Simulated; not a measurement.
# Nb2Sm2, r2SCAN: a self-consistent calculation at fixed positions

Program: an electronic-structure code (development build), plane waves with its own PAW datasets. The cell is disordered. It was generated, and needn't be a real material.

## Input

Lengths are in Å, energies in eV and positions fractional. Keys for the starting density, mixing and convergence are left out.

```yaml
crystal:
  lattice:
    - [4.13801, 0.194524, 1.100227]
    - [0.28342, 4.809693, 0.058781]
    - [-3.271401, -0.465398, 4.213292]
  atoms:
    - { symbol: Nb, position: [0.850104, 0.064586, 0.986339] }
    - { symbol: Nb, position: [0.864925, 0.597476, 0.244491] }
    - { symbol: Sm, position: [0.17142, 0.532291, 0.832492] }
    - { symbol: Sm, position: [0.497611, 0.226979, 0.423523] }
kpoints:
  mp_grid: { grid: [5, 4, 4], shift: [0.0, 0.0, 0.5] }
magnetization:
  spin_polarized: false
scf:
  occupations: { method: gaussian, width: 0.1044 }
  lower_state_search: standard
hamiltonian:
  pseudopotentials: { kind: paw }
  xc: r2scan
basis:
  ecutwfc: 500
```

## Result

- Free energy: -25629.8614 eV per cell, -6407.4653 eV per atom (its zero depends on the PAW datasets)
- Energy extrapolated to zero smearing: -25629.8335 eV per cell
- Valence electrons: 58
- k-points at the start of the run: 40
- Spin: not polarised

Electrons near each atom are the smooth valence density's integral over a sphere (radii in Å: Nb 1.40, Sm 1.40). The spheres may overlap, only waves up to 11 Å⁻¹ are summed, and the values aren't ionic charges.

| Atom | Electrons |
|---|---|
| Nb 1 | 11.40 |
| Nb 2 | 11.50 |
| Sm 3 | 13.96 |
| Sm 4 | 13.93 |

Long-wave Fourier components of the smooth valence density, as its integral over the cell times exp(-iG·r), in electrons:

| h k l | d, Å | Re | Im |
|---|---|---|---|
| 0 0 1 | 4.911 | 5.58 | -4.22 |
| 0 1 0 | 4.777 | -9.21 | -7.84 |
| 1 0 0 | 3.935 | 5.22 | 3.87 |
| 1 0 -1 | 3.885 | 3.27 | -1.36 |
| 0 1 -1 | 3.567 | 2.43 | 8.82 |
| 0 1 1 | 3.297 | -0.70 | 4.50 |
| 1 1 -1 | 3.223 | 11.4 | -6.02 |
| 1 1 0 | 3.142 | -4.80 | 19.4 |
| 1 -1 0 | 2.942 | -5.86 | -2.04 |
| 1 -1 -1 | 2.841 | 15.7 | 19.4 |
| 1 0 1 | 2.619 | 21.4 | 4.63 |
| 1 0 -2 | 2.575 | -11.6 | 6.30 |
| 0 0 2 | 2.456 | 0.45 | 12.0 |
| 1 1 -2 | 2.396 | 20.9 | 5.67 |

This state isn't known to be the ground state.
